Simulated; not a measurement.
# YSi2Ru3, PBE: a self-consistent calculation at fixed positions

Program: an electronic-structure code (development build), plane waves with its own PAW datasets. The cell is a known structure type with other elements put in, then strained and with its atoms displaced. It was generated, and needn't be a real material.

## Input

Lengths are in Å, energies in eV and positions fractional. Keys for the starting density, mixing and convergence are left out.

```yaml
crystal:
  lattice:
    - [5.840946, 0.01814, 0.08696]
    - [-2.904763, 5.142337, -0.131084]
    - [0.048041, -0.055884, 3.157063]
  atoms:
    - { symbol: "Y", position: [0.005644, 0.999142, 0.001334] }
    - { symbol: Si, position: [0.333319, 0.667785, 0.98624] }
    - { symbol: Si, position: [0.661293, 0.331336, 0.987297] }
    - { symbol: Ru, position: [0.511451, 0.007885, 0.527716] }
    - { symbol: Ru, position: [0.509313, 0.504891, 0.508025] }
    - { symbol: Ru, position: [0.000704, 0.4987, 0.503179] }
kpoints:
  mp_grid: { grid: [4, 4, 6], shift: [0.0, 0.0, 0.0] }
magnetization:
  spin_polarized: false
scf:
  occupations: { method: fermi_dirac }
  lower_state_search: "off"
hamiltonian:
  pseudopotentials: { kind: paw }
  xc: pbe
basis:
  ecutwfc: 420
```

## Result

- Free energy: -22759.4391 eV per cell, -3793.2399 eV per atom (its zero depends on the PAW datasets)
- Energy extrapolated to zero smearing: -22759.3988 eV per cell
- Valence electrons: 67
- k-points at the start of the run: 52
- Spin: not polarised

Electrons near each atom are the smooth valence density's integral over a sphere (radii in Å: Y 1.40, Si 1.40, Ru 1.40). The spheres may overlap, only waves up to 11 Å⁻¹ are summed, and the values aren't ionic charges.

| Atom | Electrons |
|---|---|
| Y 1 | 8.80 |
| Si 2 | 4.44 |
| Si 3 | 4.64 |
| Ru 4 | 15.56 |
| Ru 5 | 15.60 |
| Ru 6 | 15.54 |

Long-wave Fourier components of the smooth valence density, as its integral over the cell times exp(-iG·r), in electrons:

| h k l | d, Å | Re | Im |
|---|---|---|---|
| 0 1 0 | 5.149 | -7.77 | -0.33 |
| 1 0 0 | 5.094 | -7.80 | 1.35 |
| 1 -1 0 | 5.064 | -7.73 | -0.28 |
| 0 0 1 | 3.155 | -22.3 | 2.72 |
| 1 1 0 | 2.968 | -2.47 | 0.20 |
| 1 -2 0 | 2.950 | -2.53 | -0.70 |
| 2 -1 0 | 2.919 | -2.56 | -0.20 |
| 0 1 -1 | 2.733 | 12.8 | -0.55 |
| 1 -1 1 | 2.731 | 12.5 | -1.67 |
| 1 0 1 | 2.693 | 12.2 | -3.18 |
| 1 0 -1 | 2.671 | 12.3 | 0.66 |
| 0 1 1 | 2.649 | 12.5 | 1.02 |
| 1 -1 -1 | 2.627 | 12.1 | 1.10 |
| 0 2 0 | 2.575 | 28.2 | -1.15 |

This state isn't known to be the ground state.
